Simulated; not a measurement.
# SiMn3, PBE0: a self-consistent calculation at fixed positions

Program: an electronic-structure code (development build), plane waves with its own PAW datasets. The cell matches entry 1539315 of the Crystallography Open Database, at 1.001 times its volume per atom.

## Input

Lengths are in Å, energies in eV and positions fractional. Keys for the starting density, mixing and convergence are left out.

```yaml
crystal:
  lattice:
    - [0.0, 2.85839289, 2.85839289]
    - [2.85839289, 0.0, 2.85839289]
    - [2.85839289, 2.85839289, 0.0]
  atoms:
    - { symbol: Si, position: [0.0, 0.0, 0.0] }
    - { symbol: Mn, position: [0.5, 0.5, 0.5] }
    - { symbol: Mn, position: [0.25, 0.25, 0.25] }
    - { symbol: Mn, position: [0.75, 0.75, 0.75] }
kpoints:
  mp_grid: { grid: [3, 3, 3], shift: [0, 0, 0] }
magnetization:
  spin_polarized: false
scf:
  occupations: { method: fermi_dirac }
hamiltonian:
  pseudopotentials: { kind: paw }
  xc: pbe0
basis:
  ecutwfc: 420
```

## Result

The hybrid ran on the mesh above. Its free energy and density were then corrected to a 5×5×5 mesh, by adding the change that a PBE run showed between the two meshes.

- Free energy: -12325.9190 eV per cell, -3081.4797 eV per atom (its zero depends on the PAW datasets)
- Valence electrons: 49
- k-points at the start of the run: 4
- Spin: not polarised

Electrons near each atom are the smooth valence density's integral over a sphere (radii in Å: Si 1.40, Mn 1.40). The spheres may overlap, only waves up to 11 Å⁻¹ are summed, and the values aren't ionic charges.

| Atom | Electrons |
|---|---|
| Si 1 | 3.81 |
| Mn 2 | 14.93 |
| Mn 3 | 15.06 |
| Mn 4 | 15.06 |

Long-wave Fourier components of the smooth valence density, as its integral over the cell times exp(-iG·r), in electrons:

| h k l | d, Å | Re | Im |
|---|---|---|---|
| 0 0 1 | 3.301 | -9.60 | 0.00 |
| 0 1 0 | 3.301 | -9.60 | 0.00 |
| 1 0 0 | 3.301 | -9.60 | 0.00 |
| 1 1 1 | 3.301 | -9.60 | 0.00 |
| 0 1 1 | 2.858 | -9.28 | 0.00 |
| 1 0 1 | 2.858 | -9.28 | 0.00 |
| 1 1 0 | 2.858 | -9.28 | 0.00 |
| 0 1 -1 | 2.021 | 22.5 | 0.00 |
| 1 0 -1 | 2.021 | 22.5 | 0.00 |
| 1 1 2 | 2.021 | 22.5 | 0.00 |
| 1 2 1 | 2.021 | 22.5 | 0.00 |
| 1 -1 0 | 2.021 | 22.5 | 0.00 |
| 2 1 1 | 2.021 | 22.5 | 0.00 |
| 0 1 2 | 1.724 | -6.37 | 0.00 |

A later search on this cell and these settings reached a state 80 meV per atom lower, so the state above isn't the ground state.
